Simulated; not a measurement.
# NbCrF6, r2SCAN: a self-consistent calculation at fixed positions

Program: an electronic-structure code (development build), plane waves with its own PAW datasets. The cell is strained, with displaced atoms. It was generated, and needn't be a real material.

## Input

Lengths are in Å, energies in eV and positions fractional. Keys for the starting density, mixing and convergence are left out.

```yaml
crystal:
  lattice:
    - [-0.016241, 5.468453, -0.016464]
    - [5.425781, -0.016241, -0.017251]
    - [2.717931, 2.738666, -4.26216]
  atoms:
    - { symbol: Nb, position: [0.994114, 0.989265, 0.009828] }
    - { symbol: Cr, position: [0.507292, 0.496334, 0.994338] }
    - { symbol: F, position: [0.23724, 0.241569, 0.990955] }
    - { symbol: F, position: [0.248785, 0.773166, 0.993062] }
    - { symbol: F, position: [0.750758, 0.751247, 0.011944] }
    - { symbol: F, position: [0.759399, 0.251635, 0.996358] }
    - { symbol: F, position: [0.207101, 0.213409, 0.568196] }
    - { symbol: F, position: [0.800527, 0.801983, 0.41048] }
kpoints:
  mp_grid: { grid: [4, 4, 4], shift: [0.5, 0.0, 0.0] }
magnetization:
  spin_polarized: false
scf:
  occupations: { method: fermi_dirac }
  lower_state_search: "off"
hamiltonian:
  pseudopotentials: { kind: paw }
  xc: r2scan
basis:
  ecutwfc: 500
```

## Result

- Free energy: -12806.7224 eV per cell, -1600.8403 eV per atom (its zero depends on the PAW datasets)
- Energy extrapolated to zero smearing: -12806.6176 eV per cell
- Valence electrons: 69
- k-points at the start of the run: 32
- Spin: not polarised

Electrons near each atom are the smooth valence density's integral over a sphere (radii in Å: Nb 1.40, Cr 1.40, F 0.96). The spheres may overlap, only waves up to 11 Å⁻¹ are summed, and the values aren't ionic charges.

| Atom | Electrons |
|---|---|
| Nb 1 | 13.51 |
| Cr 2 | 13.41 |
| F 3 | 6.86 |
| F 4 | 6.85 |
| F 5 | 6.86 |
| F 6 | 6.84 |
| F 7 | 6.80 |
| F 8 | 6.91 |

Long-wave Fourier components of the smooth valence density, as its integral over the cell times exp(-iG·r), in electrons:

| h k l | d, Å | Re | Im |
|---|---|---|---|
| 1 0 1 | 4.610 | 2.26 | 0.13 |
| 0 1 1 | 4.585 | 2.49 | -0.54 |
| 1 0 0 | 4.585 | 2.43 | 0.72 |
| 0 1 0 | 4.559 | 2.48 | 0.03 |
| 0 0 1 | 4.245 | 33.8 | -0.55 |
| 1 -1 0 | 3.863 | 31.1 | -1.13 |
| 1 1 1 | 3.840 | 31.1 | -1.05 |
| 1 1 2 | 2.860 | 5.93 | -1.12 |
| 1 -1 -1 | 2.857 | 6.12 | -0.32 |
| 1 -1 1 | 2.857 | 6.05 | -2.61 |
| 1 1 0 | 2.836 | 6.39 | -0.65 |
| 2 0 1 | 2.734 | 4.55 | -0.73 |
| 0 2 1 | 2.713 | 4.57 | 1.75 |
| 1 0 2 | 2.520 | -6.99 | -1.36 |

This state isn't known to be the ground state.
